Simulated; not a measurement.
# Bi8Rh4, a composed functional: a self-consistent calculation at fixed positions

Program: an electronic-structure code (development build), plane waves with its own PAW datasets. The cell matches entry 2101560 of the Crystallography Open Database, at 1.036 times its volume per atom.

## Input

Lengths are in Å, energies in eV and positions fractional. Keys for the starting density, mixing and convergence are left out.

```yaml
crystal:
  lattice:
    - [6.82310209, 0.0, 0.0]
    - [-1.9356745, 6.84509023, 0.0]
    - [-1.33137006, -2.26978692, 6.64918028]
  atoms:
    - { symbol: Bi, position: [0.24723, 0.68827, 0.00784] }
    - { symbol: Bi, position: [0.75277, 0.31173, 0.99216] }
    - { symbol: Bi, position: [0.23212, 0.16575, 0.95263] }
    - { symbol: Bi, position: [0.76788, 0.83425, 0.04737] }
    - { symbol: Bi, position: [0.27644, 0.06318, 0.48397] }
    - { symbol: Bi, position: [0.72356, 0.93682, 0.51603] }
    - { symbol: Bi, position: [0.25658, 0.54572, 0.46177] }
    - { symbol: Bi, position: [0.74342, 0.45428, 0.53823] }
    - { symbol: Rh, position: [0.45646, 0.90388, 0.78148] }
    - { symbol: Rh, position: [0.54354, 0.09612, 0.21852] }
    - { symbol: Rh, position: [0.45738, 0.46189, 0.78452] }
    - { symbol: Rh, position: [0.54262, 0.53811, 0.21548] }
kpoints:
  mp_grid: { grid: [3, 3, 3], shift: [0.0, 0.5, 0.5] }
magnetization:
  spin_polarized: false
scf:
  occupations: { method: fermi_dirac, width: 0.0271 }
  lower_state_search: "off"
hamiltonian:
  pseudopotentials: { kind: paw }
  xc:
    exchange: { pbe: { weight: 1.0, kappa: 1.127, mu: 0.2075 } }
    correlation: pbe
basis:
  ecutwfc: 420
```

## Result

- Free energy: -124664.4105 eV per cell, -10388.7009 eV per atom (its zero depends on the PAW datasets)
- Energy extrapolated to zero smearing: -124664.4078 eV per cell
- Valence electrons: 188
- k-points at the start of the run: 14
- Spin: not polarised

Electrons near each atom are the smooth valence density's integral over a sphere (radii in Å: Bi 1.40, Rh 1.40). The spheres may overlap, only waves up to 11 Å⁻¹ are summed, and the values aren't ionic charges.

| Atom | Electrons |
|---|---|
| Bi 1 | 12.83 |
| Bi 2 | 12.83 |
| Bi 3 | 12.83 |
| Bi 4 | 12.83 |
| Bi 5 | 12.80 |
| Bi 6 | 12.80 |
| Bi 7 | 12.84 |
| Bi 8 | 12.84 |
| Rh 9 | 16.28 |
| Rh 10 | 16.28 |
| Rh 11 | 16.29 |
| Rh 12 | 16.29 |

Long-wave Fourier components of the smooth valence density, as its integral over the cell times exp(-iG·r), in electrons:

| h k l | d, Å | Re | Im |
|---|---|---|---|
| 0 0 1 | 6.649 | 12.3 | 0.00 |
| 0 1 0 | 6.478 | -2.26 | 0.00 |
| 1 0 0 | 6.313 | -60.7 | 0.00 |
| 0 1 -1 | 5.639 | 3.18 | 0.00 |
| 1 -1 0 | 5.549 | 0.79 | 0.00 |
| 1 0 -1 | 5.374 | -16.8 | 0.00 |
| 1 -1 1 | 4.337 | -3.83 | 0.00 |
| 1 -1 -1 | 4.188 | 3.33 | 0.00 |
| 1 1 -1 | 4.086 | -5.03 | 0.00 |
| 1 0 1 | 4.056 | 8.18 | 0.00 |
| 0 1 1 | 4.034 | -0.62 | 0.00 |
| 1 1 0 | 3.911 | 4.19 | 0.00 |
| 0 1 -2 | 3.444 | -1.99 | 0.00 |
| 1 -2 0 | 3.380 | 8.92 | 0.00 |

This state isn't known to be the ground state.
